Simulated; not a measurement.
# Se2K2Cu2, PBE: a self-consistent calculation at fixed positions

Program: an electronic-structure code (development build), plane waves with its own PAW datasets. The cell is strained, with displaced atoms. It was generated, and needn't be a real material. It carries a charge of +1 e.

## Input

Lengths are in Å, energies in eV and positions fractional. Keys for the starting density, mixing and convergence are left out.

```yaml
crystal:
  lattice:
    - [4.066322, 0.012015, 0.033544]
    - [-2.022756, 3.58979, 0.051636]
    - [0.076558, 0.18028, 9.25557]
  atoms:
    - { symbol: Se, position: [0.316953, 0.649899, 0.268285] }
    - { symbol: Se, position: [0.66466, 0.277944, 0.745785] }
    - { symbol: K, position: [0.970235, 0.916303, 0.953284] }
    - { symbol: K, position: [0.012847, 0.037875, 0.482308] }
    - { symbol: Cu, position: [0.4018, 0.703647, 0.79312] }
    - { symbol: Cu, position: [0.650267, 0.287164, 0.261435] }
kpoints:
  mp_grid: { grid: [5, 5, 2], shift: [0.0, 0.0, 0.0] }
magnetization:
  spin_polarized: false
scf:
  occupations: { method: fermi_dirac }
  lower_state_search: "off"
hamiltonian:
  pseudopotentials: { kind: paw }
  xc: pbe
total_charge: 1
basis:
  ecutwfc: 420
```

## Result

- Free energy: -27274.3656 eV per cell, -4545.7276 eV per atom (its zero depends on the PAW datasets)
- Energy extrapolated to zero smearing: -27274.3212 eV per cell
- Valence electrons: 87
- k-points at the start of the run: 26
- Spin: not polarised

Electrons near each atom are the smooth valence density's integral over a sphere (radii in Å: Se 1.40, K 1.40, Cu 1.40). The spheres may overlap, only waves up to 11 Å⁻¹ are summed, and the values aren't ionic charges.

| Atom | Electrons |
|---|---|
| Se 1 | 15.08 |
| Se 2 | 15.24 |
| K 3 | 7.97 |
| K 4 | 7.87 |
| Cu 5 | 18.71 |
| Cu 6 | 18.50 |

Long-wave Fourier components of the smooth valence density, as the integral over the cell of the density times exp(-iG·r), in electrons:

| h k l | d, Å | Re | Im |
|---|---|---|---|
| 0 0 1 | 9.249 | 1.12 | 0.96 |
| 0 0 2 | 4.625 | -45.2 | 18.6 |
| 0 1 0 | 3.594 | -6.53 | -0.79 |
| 1 0 0 | 3.547 | -21.4 | 3.58 |
| 1 -1 0 | 3.531 | -19.0 | 4.49 |
| 0 1 1 | 3.394 | -9.71 | 13.2 |
| 1 0 1 | 3.349 | -2.49 | -4.19 |
| 0 1 -1 | 3.307 | 8.10 | 3.25 |
| 1 -1 -1 | 3.304 | 6.94 | -1.91 |
| 1 -1 1 | 3.293 | -7.22 | 4.10 |
| 1 0 -1 | 3.276 | -2.12 | 2.48 |
| 0 0 3 | 3.083 | -4.58 | 5.89 |
| 0 1 2 | 2.892 | 14.2 | 4.50 |
| 1 0 2 | 2.861 | 41.3 | -7.89 |

This state isn't known to be the ground state.
